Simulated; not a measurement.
# Hf2Cr4O8, r2SCAN: a self-consistent calculation at fixed positions

Program: an electronic-structure code (development build), plane waves with its own PAW datasets. The cell is a known structure type with other elements put in, at an estimated volume. It was generated, and needn't be a real material.

## Input

Lengths are in Å, energies in eV and positions fractional. Keys for the starting density, mixing and convergence are left out.

```yaml
crystal:
  lattice:
    - [0.0, 4.396726, 4.396726]
    - [4.396726, 0.0, 4.396726]
    - [4.396726, 4.396726, 0.0]
  atoms:
    - { symbol: Hf, position: [0.0, 0.0, 0.0] }
    - { symbol: Hf, position: [0.25, 0.25, 0.25] }
    - { symbol: Cr, position: [0.625, 0.625, 0.625] }
    - { symbol: Cr, position: [0.125, 0.625, 0.625] }
    - { symbol: Cr, position: [0.625, 0.625, 0.125] }
    - { symbol: Cr, position: [0.625, 0.125, 0.625] }
    - { symbol: O, position: [0.389, 0.389, 0.389] }
    - { symbol: O, position: [0.417, 0.861, 0.861] }
    - { symbol: O, position: [0.389, 0.389, 0.833] }
    - { symbol: O, position: [0.861, 0.417, 0.861] }
    - { symbol: O, position: [0.833, 0.389, 0.389] }
    - { symbol: O, position: [0.861, 0.861, 0.861] }
    - { symbol: O, position: [0.389, 0.833, 0.389] }
    - { symbol: O, position: [0.861, 0.861, 0.417] }
kpoints:
  mp_grid: { grid: [4, 4, 4], shift: [0.0, 0.0, 0.0] }
magnetization:
  spin_polarized: false
scf:
  occupations: { method: fermi_dirac }
  lower_state_search: "off"
hamiltonian:
  pseudopotentials: { kind: paw }
  xc: r2scan
basis:
  ecutwfc: 500
```

## Result

- Free energy: -49549.7900 eV per cell, -3539.2707 eV per atom (its zero depends on the PAW datasets)
- Energy extrapolated to zero smearing: -49549.4745 eV per cell
- Valence electrons: 156
- k-points at the start of the run: 8
- Spin: not polarised

Electrons near each atom are the smooth valence density's integral over a sphere (radii in Å: Hf 1.40, Cr 1.40, O 0.95). The spheres may overlap, only waves up to 11 Å⁻¹ are summed, and the values aren't ionic charges.

| Atom | Electrons |
|---|---|
| Hf 1 | 24.02 |
| Hf 2 | 24.02 |
| Cr 3 | 13.62 |
| Cr 4 | 13.62 |
| Cr 5 | 13.62 |
| Cr 6 | 13.62 |
| O 7 | 5.74 |
| O 8 | 5.74 |
| O 9 | 5.74 |
| O 10 | 5.74 |
| O 11 | 5.74 |
| O 12 | 5.74 |
| O 13 | 5.74 |
| O 14 | 5.74 |

Long-wave Fourier components of the smooth valence density, as its integral over the cell times exp(-iG·r), in electrons:

| h k l | d, Å | Re | Im |
|---|---|---|---|
| 0 0 1 | 5.077 | 1.02 | -1.02 |
| 0 1 0 | 5.077 | 1.02 | -1.02 |
| 1 0 0 | 5.077 | 1.02 | -1.02 |
| 1 1 1 | 5.077 | 1.02 | 1.02 |
| 0 1 -1 | 3.109 | 36.5 | 0.00 |
| 1 0 -1 | 3.109 | 36.5 | 0.00 |
| 1 1 2 | 3.109 | 36.5 | 0.00 |
| 1 2 1 | 3.109 | 36.5 | 0.00 |
| 1 -1 0 | 3.109 | 36.5 | 0.00 |
| 2 1 1 | 3.109 | 36.5 | 0.00 |
| 0 1 2 | 2.651 | 27.1 | 27.1 |
| 0 2 1 | 2.651 | 27.1 | 27.1 |
| 1 0 2 | 2.651 | 27.1 | 27.1 |
| 1 1 -1 | 2.651 | 27.1 | -27.1 |

This state isn't known to be the ground state.
